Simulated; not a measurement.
# NaScO2, PBE: a self-consistent calculation at fixed positions

Program: an electronic-structure code (development build), plane waves with its own PAW datasets. The cell is strained, with displaced atoms. It was generated, and needn't be a real material.

## Input

Lengths are in Å, energies in eV and positions fractional. Keys for the starting density, mixing and convergence are left out.

```yaml
crystal:
  lattice:
    - [3.185359, 0.028821, -0.000802]
    - [-1.56772, 2.709776, 0.014383]
    - [-0.018014, -1.788465, 5.474018]
  atoms:
    - { symbol: Na, position: [0.466394, 0.987575, 0.509387] }
    - { symbol: Sc, position: [0.018822, 0.99599, 0.984064] }
    - { symbol: O, position: [0.224789, 0.545855, 0.797612] }
    - { symbol: O, position: [0.713297, 0.470848, 0.202764] }
kpoints:
  mp_grid: { grid: [7, 7, 4], shift: [0.0, 0.0, 0.0] }
magnetization:
  spin_polarized: false
scf:
  occupations: { method: fermi_dirac, width: 0.0325 }
  lower_state_search: "off"
hamiltonian:
  pseudopotentials: { kind: paw }
  xc: pbe
basis:
  ecutwfc: 420
```

## Result

- Free energy: -4763.2573 eV per cell, -1190.8143 eV per atom (its zero depends on the PAW datasets)
- Energy extrapolated to zero smearing: -4763.2573 eV per cell
- Valence electrons: 32
- k-points at the start of the run: 99
- Spin: not polarised

Electrons near each atom are the smooth valence density's integral over a sphere (radii in Å: Na 1.40, Sc 1.40, O 0.95). The spheres may overlap, only waves up to 11 Å⁻¹ are summed, and the values aren't ionic charges.

| Atom | Electrons |
|---|---|
| Na 1 | 8.44 |
| Sc 2 | 10.17 |
| O 3 | 5.76 |
| O 4 | 5.68 |

Long-wave Fourier components of the smooth valence density, as the integral over the cell of the density times exp(-iG·r), in electrons:

| h k l | d, Å | Re | Im |
|---|---|---|---|
| 0 0 1 | 5.483 | 4.24 | 1.30 |
| 0 0 2 | 2.742 | 5.01 | 0.44 |
| 1 0 0 | 2.735 | -0.79 | -2.11 |
| 1 -1 0 | 2.694 | -2.29 | -2.06 |
| 0 1 -1 | 2.683 | -1.13 | -1.25 |
| 1 0 -1 | 2.623 | 3.70 | -1.10 |
| 0 1 0 | 2.594 | 3.83 | 1.05 |
| 1 -1 1 | 2.585 | 3.88 | -1.77 |
| 1 0 1 | 2.303 | 17.5 | 2.14 |
| 1 -1 -1 | 2.279 | 16.5 | 1.53 |
| 0 1 -2 | 2.260 | 17.1 | -0.05 |
| 1 0 -2 | 2.115 | -4.48 | -3.85 |
| 0 1 1 | 2.109 | -4.50 | 0.60 |
| 1 -1 2 | 2.094 | -3.57 | -0.47 |

This state isn't known to be the ground state.
